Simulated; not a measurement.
# RbTi, r2SCAN: a self-consistent calculation at fixed positions

Program: an electronic-structure code (development build), plane waves with its own PAW datasets. The cell is a known structure type with other elements put in, at an estimated volume. It was generated, and needn't be a real material.

## Input

Lengths are in Å, energies in eV and positions fractional. Keys for the starting density, mixing and convergence are left out.

```yaml
crystal:
  lattice:
    - [0.0, 3.12574, 3.12574]
    - [3.12574, 0.0, 3.12574]
    - [3.12574, 3.12574, 0.0]
  atoms:
    - { symbol: Rb, position: [0.0, 0.0, 0.0] }
    - { symbol: Ti, position: [0.5, 0.5, 0.5] }
kpoints:
  mp_grid: { grid: [5, 5, 5], shift: [0.0, 0.0, 0.0] }
magnetization:
  spin_polarized: false
scf:
  occupations: { method: fermi_dirac }
  lower_state_search: "off"
hamiltonian:
  pseudopotentials: { kind: paw }
  xc: r2scan
basis:
  ecutwfc: 500
```

## Result

- Free energy: -5777.2252 eV per cell, -2888.6126 eV per atom (its zero depends on the PAW datasets)
- Energy extrapolated to zero smearing: -5777.1459 eV per cell
- Valence electrons: 21
- k-points at the start of the run: 10
- Spin: not polarised

Electrons near each atom are the smooth valence density's integral over a sphere (radii in Å: Rb 1.40, Ti 1.40). The spheres may overlap, only waves up to 11 Å⁻¹ are summed, and the values aren't ionic charges.

| Atom | Electrons |
|---|---|
| Rb 1 | 7.59 |
| Ti 2 | 10.52 |

Long-wave Fourier components of the smooth valence density, as its integral over the cell times exp(-iG·r), in electrons:

| h k l | d, Å | Re | Im |
|---|---|---|---|
| 1 1 1 | 3.609 | -3.16 | 0.00 |
| 0 0 1 | 3.609 | -3.16 | 0.00 |
| 0 1 0 | 3.609 | -3.16 | 0.00 |
| 1 0 0 | 3.609 | -3.16 | 0.00 |
| 0 1 1 | 3.126 | 11.6 | 0.00 |
| 1 0 1 | 3.126 | 11.6 | 0.00 |
| 1 1 0 | 3.126 | 11.6 | 0.00 |
| 0 1 -1 | 2.210 | 8.04 | 0.00 |
| 1 0 -1 | 2.210 | 8.04 | 0.00 |
| 1 1 2 | 2.210 | 8.04 | 0.00 |
| 1 2 1 | 2.210 | 8.04 | 0.00 |
| 1 -1 0 | 2.210 | 8.04 | 0.00 |
| 2 1 1 | 2.210 | 8.04 | 0.00 |
| 0 1 2 | 1.885 | -3.03 | 0.00 |

This state isn't known to be the ground state.
